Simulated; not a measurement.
# Nd4SeCu, PBE: a self-consistent calculation at fixed positions

Program: an electronic-structure code (development build), plane waves with its own PAW datasets. The system is an isolated atom, molecule or cluster in a periodic box.

## Input

Lengths are in Å, energies in eV and positions fractional. Keys for the starting density, mixing and convergence are left out.

```yaml
crystal:
  lattice:
    - [12.9119, 0.0, 0.0]
    - [0.0, 12.429702, 0.0]
    - [0.0, 0.0, 12.980965]
  atoms:
    - { symbol: Nd, position: [0.691053468, 0.503843949, 0.597368695] }
    - { symbol: Se, position: [0.483357447, 0.460396613, 0.511742038] }
    - { symbol: Nd, position: [0.40841765, 0.679068196, 0.492294183] }
    - { symbol: Cu, position: [0.462010343, 0.401515393, 0.69269723] }
    - { symbol: Nd, position: [0.569923085, 0.420529253, 0.30730277] }
    - { symbol: Nd, position: [0.308946532, 0.320931804, 0.494278536] }
kpoints:
  mp_grid: { grid: [1, 1, 1], shift: [0.0, 0.0, 0.0] }
magnetization:
  spin_polarized: false
scf:
  occupations: { method: fermi_dirac }
  lower_state_search: "off"
hamiltonian:
  pseudopotentials: { kind: paw }
  xc: pbe
basis:
  ecutwfc: 420
```

## Result

- Free energy: -41401.8400 eV per cell, -6900.3067 eV per atom (its zero depends on the PAW datasets)
- Energy extrapolated to zero smearing: -41400.0843 eV per cell
- Valence electrons: 91
- k-points at the start of the run: 1
- Spin: not polarised

Electrons near each atom are the smooth valence density's integral over a sphere (radii in Å: Nd 1.40, Se 1.40, Cu 1.40). The spheres may overlap, only waves up to 11 Å⁻¹ are summed, and the values aren't ionic charges.

| Atom | Electrons |
|---|---|
| Nd 1 | 11.46 |
| Se 2 | 15.19 |
| Nd 3 | 11.47 |
| Cu 4 | 18.16 |
| Nd 5 | 11.48 |
| Nd 6 | 11.48 |

Long-wave Fourier components of the smooth valence density, as its integral over the cell times exp(-iG·r), in electrons:

| h k l | d, Å | Re | Im |
|---|---|---|---|
| 0 0 1 | 12.981 | -64.1 | 12.8 |
| 1 0 0 | 12.912 | -66.6 | -7.66 |
| 0 1 0 | 12.430 | -66.5 | -20.7 |
| 1 0 1 | 9.154 | 46.1 | 0.56 |
| 1 0 -1 | 9.154 | 42.6 | 19.3 |
| 0 1 1 | 8.978 | 49.9 | -2.18 |
| 0 1 -1 | 8.978 | 40.3 | 20.9 |
| 1 1 0 | 8.955 | 45.2 | 11.1 |
| 1 -1 0 | 8.955 | 55.5 | -17.2 |
| 1 1 1 | 7.371 | -34.1 | -0.35 |
| 1 1 -1 | 7.371 | -21.6 | -6.97 |
| 1 -1 1 | 7.371 | -32.9 | 16.9 |
| 1 -1 -1 | 7.371 | -41.7 | -8.33 |
| 0 0 2 | 6.490 | 19.0 | -14.7 |

This state isn't known to be the ground state.
